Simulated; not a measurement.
# In4Au2Ca2, a composed functional: a self-consistent calculation at fixed positions

Program: an electronic-structure code (development build), plane waves with its own PAW datasets. The cell is strained, with displaced atoms. It was generated, and needn't be a real material.

## Input

Lengths are in Å, energies in eV and positions fractional. Keys for the starting density, mixing and convergence are left out.

```yaml
crystal:
  lattice:
    - [4.440608, 0.049721, -0.074854]
    - [2.161752, -5.129318, -0.056508]
    - [0.12461, -0.026973, -7.218084]
  atoms:
    - { symbol: In, position: [0.342811, 0.283688, 0.952674] }
    - { symbol: In, position: [0.605857, 0.751109, 0.435125] }
    - { symbol: In, position: [0.632411, 0.724322, 0.039483] }
    - { symbol: In, position: [0.347916, 0.275072, 0.552229] }
    - { symbol: Au, position: [0.777408, 0.432655, 0.754934] }
    - { symbol: Au, position: [0.204728, 0.56832, 0.247233] }
    - { symbol: Ca, position: [0.096085, 0.827547, 0.737032] }
    - { symbol: Ca, position: [0.915225, 0.150638, 0.239322] }
kpoints:
  mp_grid: { grid: [3, 2, 2], shift: [0, 0, 0] }
magnetization:
  spin_polarized: false
scf:
  occupations: { method: fermi_dirac }
hamiltonian:
  pseudopotentials: { kind: paw }
  xc: { exchange: pbesol, correlation: pbesol, exx: { coeff: 0.143 } }
basis:
  ecutwfc: 420
```

## Result

The hybrid ran on the mesh above. Its free energy and density were then corrected to a 5×4×3 mesh, by adding the change that a PBEsol run showed between the two meshes.

- Free energy: -51815.0519 eV per cell, -6476.8815 eV per atom (its zero depends on the PAW datasets)
- Valence electrons: 110
- k-points at the start of the run: 8
- Spin: not polarised

Electrons near each atom are the smooth valence density's integral over a sphere (radii in Å: In 1.40, Au 1.40, Ca 1.40). The spheres may overlap, only waves up to 11 Å⁻¹ are summed, and the values aren't ionic charges.

| Atom | Electrons |
|---|---|
| In 1 | 11.73 |
| In 2 | 11.67 |
| In 3 | 11.72 |
| In 4 | 11.68 |
| Au 5 | 18.12 |
| Au 6 | 18.13 |
| Ca 7 | 8.55 |
| Ca 8 | 8.53 |

Long-wave Fourier components of the smooth valence density, as its integral over the cell times exp(-iG·r), in electrons:

| h k l | d, Å | Re | Im |
|---|---|---|---|
| 0 0 1 | 7.215 | 1.42 | -0.32 |
| 0 1 0 | 5.153 | -26.3 | 0.89 |
| 0 1 1 | 4.209 | 9.40 | -2.21 |
| 0 1 -1 | 4.178 | -14.7 | 0.97 |
| 1 0 0 | 4.110 | -6.22 | -2.86 |
| 1 1 0 | 4.043 | -6.89 | -0.75 |
| 1 0 1 | 3.616 | -10.4 | 1.21 |
| 0 0 2 | 3.607 | -11.9 | 0.21 |
| 1 1 1 | 3.580 | 12.5 | 0.14 |
| 1 0 -1 | 3.528 | 11.9 | 2.37 |
| 1 1 -1 | 3.476 | -12.6 | -1.62 |
| 0 1 2 | 2.966 | 10.4 | -1.44 |
| 0 1 -2 | 2.944 | 13.7 | -0.05 |
| 1 0 2 | 2.750 | -29.8 | -4.55 |

This state isn't known to be the ground state.
